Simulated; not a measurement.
# BeCl2, a composed functional: a self-consistent calculation at fixed positions

Program: an electronic-structure code (development build), plane waves with its own PAW datasets. The system is an isolated atom, molecule or cluster in a periodic box.

## Input

Lengths are in Å, energies in eV and positions fractional. Keys for the starting density, mixing and convergence are left out.

```yaml
crystal:
  lattice:
    - [14.064581, 0.0, 0.0]
    - [0.0, 14.064581, 0.0]
    - [0.0, 0.0, 14.064581]
  atoms:
    - { symbol: Be, position: [0.5, 0.5, 0.5] }
    - { symbol: Cl, position: [0.608482041, 0.5, 0.575257303] }
    - { symbol: Cl, position: [0.391517959, 0.5, 0.575257303] }
kpoints:
  mp_grid: { grid: [1, 1, 1], shift: [0.0, 0.0, 0.0] }
magnetization:
  spin_polarized: false
scf:
  occupations: { method: fermi_dirac }
  lower_state_search: "off"
hamiltonian:
  pseudopotentials: { kind: paw }
  xc: { exchange: { rpbe: 0.31, b88: 0.69 }, correlation: lyp }
total_charge: -1
basis:
  ecutwfc: 420
```

## Result

- Free energy: -2267.2734 eV per cell, -755.7578 eV per atom (its zero depends on the PAW datasets)
- Energy extrapolated to zero smearing: -2267.2029 eV per cell
- Valence electrons: 17
- k-points at the start of the run: 1
- Spin: not polarised

Electrons near each atom are the smooth valence density's integral over a sphere (radii in Å: Be 1.31, Cl 1.28). The spheres may overlap, only waves up to 11 Å⁻¹ are summed, and the values aren't ionic charges.

| Atom | Electrons |
|---|---|
| Be 1 | 2.42 |
| Cl 2 | 6.28 |
| Cl 3 | 6.28 |

Long-wave Fourier components of the smooth valence density, as its integral over the cell times exp(-iG·r), in electrons:

| h k l | d, Å | Re | Im |
|---|---|---|---|
| 0 0 1 | 14.065 | -14.5 | 6.29 |
| 0 1 0 | 14.065 | -16.2 | 0.00 |
| 1 0 0 | 14.065 | -13.0 | 0.00 |
| 0 1 1 | 9.945 | 13.9 | -6.11 |
| 0 1 -1 | 9.945 | 13.9 | 6.11 |
| 1 0 1 | 9.945 | 11.2 | -4.70 |
| 1 0 -1 | 9.945 | 11.2 | 4.70 |
| 1 1 0 | 9.945 | 12.4 | 0.00 |
| 1 -1 0 | 9.945 | 12.4 | 0.00 |
| 1 1 1 | 8.120 | -10.7 | 4.57 |
| 1 1 -1 | 8.120 | -10.7 | -4.57 |
| 1 -1 1 | 8.120 | -10.7 | 4.57 |
| 1 -1 -1 | 8.120 | -10.7 | -4.57 |
| 0 0 2 | 7.032 | 8.84 | -10.2 |

This state isn't known to be the ground state.
